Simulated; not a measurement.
# K2In2Te4, r2SCAN: a self-consistent calculation at fixed positions

Program: an electronic-structure code (development build), plane waves with its own PAW datasets. The cell is strained, with displaced atoms. It was generated, and needn't be a real material.

## Input

Lengths are in Å, energies in eV and positions fractional. Keys for the starting density, mixing and convergence are left out.

```yaml
crystal:
  lattice:
    - [-4.309406, 4.22937, 3.641345]
    - [4.292332, -4.28125, 3.682274]
    - [4.23264, 4.204484, -3.70235]
  atoms:
    - { symbol: K, position: [0.263136, 0.263307, 0.011217] }
    - { symbol: K, position: [0.745263, 0.751311, 0.996217] }
    - { symbol: In, position: [0.746187, 0.249566, 0.484636] }
    - { symbol: In, position: [0.230636, 0.723551, 0.47415] }
    - { symbol: Te, position: [0.167409, 0.323283, 0.513093] }
    - { symbol: Te, position: [0.316207, 0.818913, 0.143982] }
    - { symbol: Te, position: [0.825155, 0.675732, 0.493261] }
    - { symbol: Te, position: [0.67133, 0.175576, 0.851831] }
kpoints:
  mp_grid: { grid: [4, 3, 3], shift: [0.0, 0.5, 0.0] }
magnetization:
  spin_polarized: false
scf:
  occupations: { method: cold, width: 0.0734 }
  lower_state_search: "off"
hamiltonian:
  pseudopotentials: { kind: paw }
  xc: r2scan
basis:
  ecutwfc: 500
```

## Result

- Free energy: -42294.7653 eV per cell, -5286.8457 eV per atom (its zero depends on the PAW datasets)
- Energy extrapolated to zero smearing: -42294.7653 eV per cell
- Valence electrons: 108
- k-points at the start of the run: 19
- Spin: not polarised

Electrons near each atom are the smooth valence density's integral over a sphere (radii in Å: K 1.40, In 1.40, Te 1.40). The spheres may overlap, only waves up to 11 Å⁻¹ are summed, and the values aren't ionic charges.

| Atom | Electrons |
|---|---|
| K 1 | 7.84 |
| K 2 | 7.83 |
| In 3 | 11.46 |
| In 4 | 11.45 |
| Te 5 | 14.21 |
| Te 6 | 14.20 |
| Te 7 | 14.19 |
| Te 8 | 14.15 |

Long-wave Fourier components of the smooth valence density, as the integral over the cell of the density times exp(-iG·r), in electrons:

| h k l | d, Å | Re | Im |
|---|---|---|---|
| 1 -1 0 | 6.050 | -18.9 | 0.25 |
| 0 0 1 | 5.941 | -17.6 | -2.36 |
| 0 1 -1 | 5.569 | -0.47 | 0.11 |
| 1 0 -1 | 5.568 | -2.69 | -0.27 |
| 0 1 0 | 5.541 | -2.59 | 0.02 |
| 1 0 0 | 5.490 | 1.18 | -0.03 |
| 1 -1 -1 | 4.262 | 4.47 | -2.70 |
| 1 -1 1 | 4.216 | 2.27 | 1.64 |
| 1 1 -1 | 3.662 | 15.0 | 2.08 |
| 1 -2 0 | 3.398 | -28.0 | -0.58 |
| 1 -2 1 | 3.393 | 28.8 | 0.09 |
| 2 -1 -1 | 3.392 | -30.6 | -1.74 |
| 1 0 -2 | 3.371 | 32.5 | 1.09 |
| 2 -1 0 | 3.363 | 28.6 | 1.46 |

This state isn't known to be the ground state.
